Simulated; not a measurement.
# Au4Se4Te4Ga, r2SCAN: a self-consistent calculation at fixed positions

Program: an electronic-structure code (development build), plane waves with its own PAW datasets. The cell is a known structure type with other elements put in, at an estimated volume. It was generated, and needn't be a real material.

## Input

Lengths are in Å, energies in eV and positions fractional. Keys for the starting density, mixing and convergence are left out.

```yaml
crystal:
  lattice:
    - [0.0, 5.414666, 5.414666]
    - [5.414666, 0.0, 5.414666]
    - [5.414666, 5.414666, 0.0]
  atoms:
    - { symbol: Au, position: [0.4025, 0.4025, 0.4025] }
    - { symbol: Au, position: [0.7925, 0.4025, 0.4025] }
    - { symbol: Au, position: [0.4025, 0.4025, 0.7925] }
    - { symbol: Au, position: [0.4025, 0.7925, 0.4025] }
    - { symbol: Se, position: [0.6338, 0.6338, 0.6338] }
    - { symbol: Se, position: [0.0986, 0.6338, 0.6338] }
    - { symbol: Se, position: [0.6338, 0.6338, 0.0986] }
    - { symbol: Se, position: [0.6338, 0.0986, 0.6338] }
    - { symbol: Te, position: [0.1372, 0.1372, 0.1372] }
    - { symbol: Te, position: [0.5884, 0.1372, 0.1372] }
    - { symbol: Te, position: [0.1372, 0.1372, 0.5884] }
    - { symbol: Te, position: [0.1372, 0.5884, 0.1372] }
    - { symbol: Ga, position: [0.0, 0.0, 0.0] }
kpoints:
  mp_grid: { grid: [3, 3, 3], shift: [0.0, 0.0, 0.0] }
magnetization:
  spin_polarized: false
scf:
  occupations: { method: fermi_dirac }
  lower_state_search: "off"
hamiltonian:
  pseudopotentials: { kind: paw }
  xc: r2scan
basis:
  ecutwfc: 500
```

## Result

- Free energy: -106332.6818 eV per cell, -8179.4371 eV per atom (its zero depends on the PAW datasets)
- Energy extrapolated to zero smearing: -106332.5200 eV per cell
- Valence electrons: 217
- k-points at the start of the run: 4
- Spin: not polarised

Electrons near each atom are the smooth valence density's integral over a sphere (radii in Å: Au 1.40, Se 1.40, Te 1.40, Ga 1.40). The spheres may overlap, only waves up to 11 Å⁻¹ are summed, and the values aren't ionic charges.

| Atom | Electrons |
|---|---|
| Au 1 | 17.98 |
| Au 2 | 17.98 |
| Au 3 | 17.98 |
| Au 4 | 17.98 |
| Se 5 | 14.98 |
| Se 6 | 14.98 |
| Se 7 | 14.98 |
| Se 8 | 14.98 |
| Te 9 | 14.09 |
| Te 10 | 14.09 |
| Te 11 | 14.09 |
| Te 12 | 14.09 |
| Ga 13 | 12.19 |

Long-wave Fourier components of the smooth valence density, as its integral over the cell times exp(-iG·r), in electrons:

| h k l | d, Å | Re | Im |
|---|---|---|---|
| 0 0 1 | 6.252 | -27.0 | -13.0 |
| 0 1 0 | 6.252 | -27.0 | -13.0 |
| 1 0 0 | 6.252 | -27.0 | -13.0 |
| 1 1 1 | 6.252 | -27.0 | 13.0 |
| 0 1 1 | 5.415 | 18.9 | 0.00 |
| 1 0 1 | 5.415 | 18.9 | 0.00 |
| 1 1 0 | 5.415 | 18.9 | 0.00 |
| 0 1 -1 | 3.829 | 18.1 | 0.00 |
| 1 0 -1 | 3.829 | 18.1 | 0.00 |
| 1 1 2 | 3.829 | 18.1 | 0.00 |
| 1 2 1 | 3.829 | 18.1 | 0.00 |
| 1 -1 0 | 3.829 | 18.1 | 0.00 |
| 2 1 1 | 3.829 | 18.1 | 0.00 |
| 0 1 2 | 3.265 | 20.5 | -13.4 |

This state isn't known to be the ground state.
